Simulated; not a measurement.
# Rh2Se4, B3LYP: a self-consistent calculation at fixed positions

Program: an electronic-structure code (development build), plane waves with its own PAW datasets. The cell is a known structure type with other elements put in, at an estimated volume. It was generated, and needn't be a real material.

## Input

Lengths are in Å, energies in eV and positions fractional. Keys for the starting density, mixing and convergence are left out.

```yaml
crystal:
  lattice:
    - [3.21135085, 0.0, 0.0]
    - [-1.60567542, 2.78111539, 0.0]
    - [0.0, 0.0, 12.68101798]
  atoms:
    - { symbol: Rh, position: [0.33333, 0.66667, 0.25], spin: 1.0 }
    - { symbol: Rh, position: [0.66666, 0.33333, 0.75], spin: 1.0 }
    - { symbol: Se, position: [0.33333, 0.66667, 0.6211] }
    - { symbol: Se, position: [0.66666, 0.33333, 0.1211] }
    - { symbol: Se, position: [0.33333, 0.66667, 0.8789] }
    - { symbol: Se, position: [0.66667, 0.33334, 0.3789] }
kpoints:
  mp_grid: { grid: [4, 4, 1], shift: [0, 0, 0] }
magnetization:
  spin_polarized: true
scf:
  occupations: { method: fermi_dirac, width: 0.1316 }
hamiltonian:
  pseudopotentials: { kind: paw }
  xc: b3lyp
basis:
  ecutwfc: 420
```

## Result

The hybrid ran on the mesh above. Its free energy and density were then corrected to a 6×6×2 mesh, by adding the change that a BLYP run showed between the two meshes.

- Free energy: -34745.5253 eV per cell, -5790.9209 eV per atom (its zero depends on the PAW datasets)
- Valence electrons: 98
- k-points at the start of the run: 4
- Spin: collinear, with every site's spin moment under 0.01 μB

Electrons near each atom are the smooth valence density's integral over a sphere (radii in Å: Rh 1.40, Se 1.40). The spheres may overlap, only waves up to 11 Å⁻¹ are summed, and the values aren't ionic charges.

| Atom | Electrons |
|---|---|
| Rh 1 | 16.54 |
| Rh 2 | 16.54 |
| Se 3 | 15.08 |
| Se 4 | 15.08 |
| Se 5 | 15.08 |
| Se 6 | 15.08 |

Long-wave Fourier components of the smooth valence density, as the integral over the cell of the density times exp(-iG·r), in electrons:

| h k l | d, Å | Re | Im |
|---|---|---|---|
| 0 0 2 | 6.340 | -27.5 | 0.00 |
| 0 0 4 | 3.170 | -22.0 | 0.00 |
| 1 0 0 | 2.781 | -30.7 | 0.00 |
| 1 -1 0 | 2.781 | -30.7 | 0.00 |
| 0 1 0 | 2.781 | -30.7 | 0.00 |
| 1 0 1 | 2.716 | 7.31 | 0.00 |
| 1 0 -1 | 2.716 | -7.31 | 0.00 |
| 1 -1 1 | 2.716 | -7.31 | 0.00 |
| 1 -1 -1 | 2.716 | 7.31 | 0.00 |
| 0 1 1 | 2.716 | -7.31 | 0.00 |
| 0 1 -1 | 2.716 | 7.31 | 0.00 |
| 1 0 2 | 2.547 | 8.12 | 0.00 |
| 1 0 -2 | 2.547 | 8.12 | 0.00 |
| 1 -1 2 | 2.547 | 8.12 | 0.00 |

This state isn't known to be the ground state.
